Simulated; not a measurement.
# OsHf, HSE06: a self-consistent calculation at fixed positions

Program: an electronic-structure code (development build), plane waves with its own PAW datasets. The cell matches entry 1523505 of the Crystallography Open Database, at 1.022 times its volume per atom.

## Input

Lengths are in Å, energies in eV and positions fractional. Keys for the starting density, mixing and convergence are left out.

```yaml
crystal:
  lattice:
    - [3.262029, 0.0, 0.0]
    - [0.0, 3.262029, 0.0]
    - [0.0, 0.0, 3.262029]
  atoms:
    - { symbol: Os, position: [0.5, 0.5, 0.5] }
    - { symbol: Hf, position: [0.0, 0.0, 0.0] }
kpoints:
  mp_grid: { grid: [4, 4, 4], shift: [0, 0, 0] }
magnetization:
  spin_polarized: false
scf:
  occupations: { method: fermi_dirac }
hamiltonian:
  pseudopotentials: { kind: paw }
  xc: hse06
basis:
  ecutwfc: 420
```

## Result

The hybrid ran on the mesh above. Its free energy and density were then corrected to a 6×6×6 mesh, by adding the change that a PBE run showed between the two meshes.

- Free energy: -27109.1401 eV per cell, -13554.5700 eV per atom (its zero depends on the PAW datasets)
- Valence electrons: 42
- k-points at the start of the run: 10
- Spin: not polarised

Electrons near each atom are the smooth valence density's integral over a sphere (radii in Å: Os 1.40, Hf 1.40). The spheres may overlap, only waves up to 11 Å⁻¹ are summed, and the values aren't ionic charges.

| Atom | Electrons |
|---|---|
| Os 1 | 14.91 |
| Hf 2 | 24.11 |

Long-wave Fourier components of the smooth valence density, as its integral over the cell times exp(-iG·r), in electrons:

| h k l | d, Å | Re | Im |
|---|---|---|---|
| 0 0 1 | 3.262 | 8.44 | 0.00 |
| 0 1 0 | 3.262 | 8.44 | 0.00 |
| 1 0 0 | 3.262 | 8.44 | 0.00 |
| 0 1 1 | 2.307 | 20.5 | 0.00 |
| 0 1 -1 | 2.307 | 20.5 | 0.00 |
| 1 0 1 | 2.307 | 20.5 | 0.00 |
| 1 0 -1 | 2.307 | 20.5 | 0.00 |
| 1 1 0 | 2.307 | 20.5 | 0.00 |
| 1 -1 0 | 2.307 | 20.5 | 0.00 |
| 1 1 1 | 1.883 | 6.83 | 0.00 |
| 1 1 -1 | 1.883 | 6.83 | 0.00 |
| 1 -1 1 | 1.883 | 6.83 | 0.00 |
| 1 -1 -1 | 1.883 | 6.83 | 0.00 |
| 0 0 2 | 1.631 | 12.3 | 0.00 |

This state isn't known to be the ground state.
